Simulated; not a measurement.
# Cr2F8Sr2, PBE: a self-consistent calculation at fixed positions

Program: an electronic-structure code (development build), plane waves with its own PAW datasets. The cell is a slab in vacuum. It was generated, and needn't be a real material.

## Input

Lengths are in Å, energies in eV and positions fractional. Keys for the starting density, mixing and convergence are left out.

```yaml
crystal:
  lattice:
    - [5.898002, 0.0, 0.0]
    - [2.978765, -6.072278, 0.0]
    - [0.0, 0.0, 12.88092]
  atoms:
    - { symbol: Cr, position: [0.877238, 0.193372, 0.198953] }
    - { symbol: Cr, position: [0.490015, 0.000676, 0.009144] }
    - { symbol: F, position: [0.45327, 0.754747, 0.002464] }
    - { symbol: F, position: [0.370913, 0.540502, 0.291929] }
    - { symbol: F, position: [0.738372, 0.876019, 0.130873] }
    - { symbol: F, position: [0.181205, 0.247733, 0.037318] }
    - { symbol: F, position: [0.766933, 0.038967, 0.334427] }
    - { symbol: F, position: [0.9048, 0.492592, 0.248575] }
    - { symbol: F, position: [0.210115, 0.91061, 0.180471] }
    - { symbol: F, position: [0.641441, 0.342692, 0.086257] }
    - { symbol: Sr, position: [0.609496, 0.803817, 0.311636] }
    - { symbol: Sr, position: [0.180642, 0.591583, 0.11027] }
kpoints:
  mp_grid: { grid: [4, 3, 1], shift: [0.5, 0.0, 0.0] }
magnetization:
  spin_polarized: false
scf:
  occupations: { method: fermi_dirac }
  lower_state_search: "off"
hamiltonian:
  pseudopotentials: { kind: paw }
  xc: pbe
basis:
  ecutwfc: 420
```

## Result

- Free energy: -20315.6066 eV per cell, -1692.9672 eV per atom (its zero depends on the PAW datasets)
- Energy extrapolated to zero smearing: -20315.2872 eV per cell
- Valence electrons: 104
- k-points at the start of the run: 6
- Spin: not polarised

Electrons near each atom are the smooth valence density's integral over a sphere (radii in Å: Cr 1.40, F 0.96, Sr 1.40). The spheres may overlap, only waves up to 11 Å⁻¹ are summed, and the values aren't ionic charges.

| Atom | Electrons |
|---|---|
| Cr 1 | 12.94 |
| Cr 2 | 13.67 |
| F 3 | 6.72 |
| F 4 | 6.65 |
| F 5 | 6.70 |
| F 6 | 6.70 |
| F 7 | 6.68 |
| F 8 | 6.70 |
| F 9 | 6.69 |
| F 10 | 6.68 |
| Sr 11 | 8.10 |
| Sr 12 | 8.00 |

Long-wave Fourier components of the smooth valence density, as its integral over the cell times exp(-iG·r), in electrons:

| h k l | d, Å | Re | Im |
|---|---|---|---|
| 0 0 1 | 12.881 | 43.5 | -64.7 |
| 0 0 2 | 6.441 | -6.90 | -22.9 |
| 0 1 0 | 6.072 | 12.8 | 2.29 |
| 0 1 1 | 5.493 | 9.42 | -4.75 |
| 0 1 -1 | 5.493 | 8.10 | -0.40 |
| 1 1 0 | 5.316 | -1.27 | -5.15 |
| 1 0 0 | 5.295 | -10.9 | 8.46 |
| 1 1 1 | 4.914 | -7.95 | -16.6 |
| 1 1 -1 | 4.914 | -7.60 | 1.98 |
| 1 0 1 | 4.897 | 1.90 | -13.4 |
| 1 0 -1 | 4.897 | -23.0 | -2.94 |
| 0 1 2 | 4.418 | 2.28 | -0.25 |
| 0 1 -2 | 4.418 | 15.9 | -0.30 |
| 0 0 3 | 4.294 | 15.1 | -0.89 |

This state isn't known to be the ground state.
